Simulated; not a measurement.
# W4Ga4Sr4, a composed functional: a self-consistent calculation at fixed positions

Program: an electronic-structure code (development build), plane waves with its own PAW datasets. The cell is a known structure type with other elements put in, at an estimated volume. It was generated, and needn't be a real material.

## Input

Lengths are in Å, energies in eV and positions fractional. Keys for the starting density, mixing and convergence are left out.

```yaml
crystal:
  lattice:
    - [7.85022654, 0.0, 0.0]
    - [0.0, 4.72165227, 0.0]
    - [0.0, 0.0, 8.39724714]
  atoms:
    - { symbol: W, position: [0.644, 0.25, 0.066] }
    - { symbol: W, position: [0.856, 0.75, 0.566] }
    - { symbol: W, position: [0.144, 0.25, 0.434] }
    - { symbol: W, position: [0.356, 0.75, 0.934] }
    - { symbol: Ga, position: [0.278, 0.25, 0.108] }
    - { symbol: Ga, position: [0.222, 0.75, 0.608] }
    - { symbol: Ga, position: [0.778, 0.25, 0.392] }
    - { symbol: Ga, position: [0.722, 0.75, 0.892] }
    - { symbol: Sr, position: [0.511, 0.25, 0.688] }
    - { symbol: Sr, position: [0.989, 0.75, 0.188] }
    - { symbol: Sr, position: [0.011, 0.25, 0.812] }
    - { symbol: Sr, position: [0.489, 0.75, 0.312] }
kpoints:
  mp_grid: { grid: [3, 4, 2], shift: [0.0, 0.0, 0.5] }
magnetization:
  spin_polarized: false
scf:
  occupations: { method: fermi_dirac }
  lower_state_search: "off"
hamiltonian:
  pseudopotentials: { kind: paw }
  xc:
    exchange: { pbe: { weight: 1.0, kappa: 0.814, mu: 0.2399 } }
    correlation: pbe
basis:
  ecutwfc: 420
```

## Result

- Free energy: -71044.1834 eV per cell, -5920.3486 eV per atom (its zero depends on the PAW datasets)
- Energy extrapolated to zero smearing: -71043.9101 eV per cell
- Valence electrons: 148
- k-points at the start of the run: 6
- Spin: not polarised

Electrons near each atom are the smooth valence density's integral over a sphere (radii in Å: W 1.40, Ga 1.40, Sr 1.40). The spheres may overlap, only waves up to 11 Å⁻¹ are summed, and the values aren't ionic charges.

| Atom | Electrons |
|---|---|
| W 1 | 12.00 |
| W 2 | 12.00 |
| W 3 | 12.00 |
| W 4 | 12.00 |
| Ga 5 | 12.03 |
| Ga 6 | 12.03 |
| Ga 7 | 12.03 |
| Ga 8 | 12.03 |
| Sr 9 | 8.06 |
| Sr 10 | 8.06 |
| Sr 11 | 8.06 |
| Sr 12 | 8.06 |

Long-wave Fourier components of the smooth valence density, as its integral over the cell times exp(-iG·r), in electrons:

| h k l | d, Å | Re | Im |
|---|---|---|---|
| 1 0 1 | 5.735 | -20.8 | 0.00 |
| 1 0 -1 | 5.735 | -20.8 | 0.00 |
| 0 0 2 | 4.199 | 17.4 | 0.00 |
| 0 1 1 | 4.116 | -18.9 | 0.00 |
| 0 1 -1 | 4.116 | 18.9 | 0.00 |
| 2 0 0 | 3.925 | -23.7 | 0.00 |
| 1 0 2 | 3.702 | -17.1 | 0.00 |
| 1 0 -2 | 3.702 | 17.1 | 0.00 |
| 1 1 1 | 3.645 | -5.92 | 0.00 |
| 1 1 -1 | 3.645 | -5.92 | 0.00 |
| 1 -1 1 | 3.645 | 5.92 | 0.00 |
| 1 -1 -1 | 3.645 | 5.92 | 0.00 |
| 2 0 1 | 3.556 | -2.09 | 0.00 |
| 2 0 -1 | 3.556 | 2.09 | 0.00 |

This state isn't known to be the ground state.
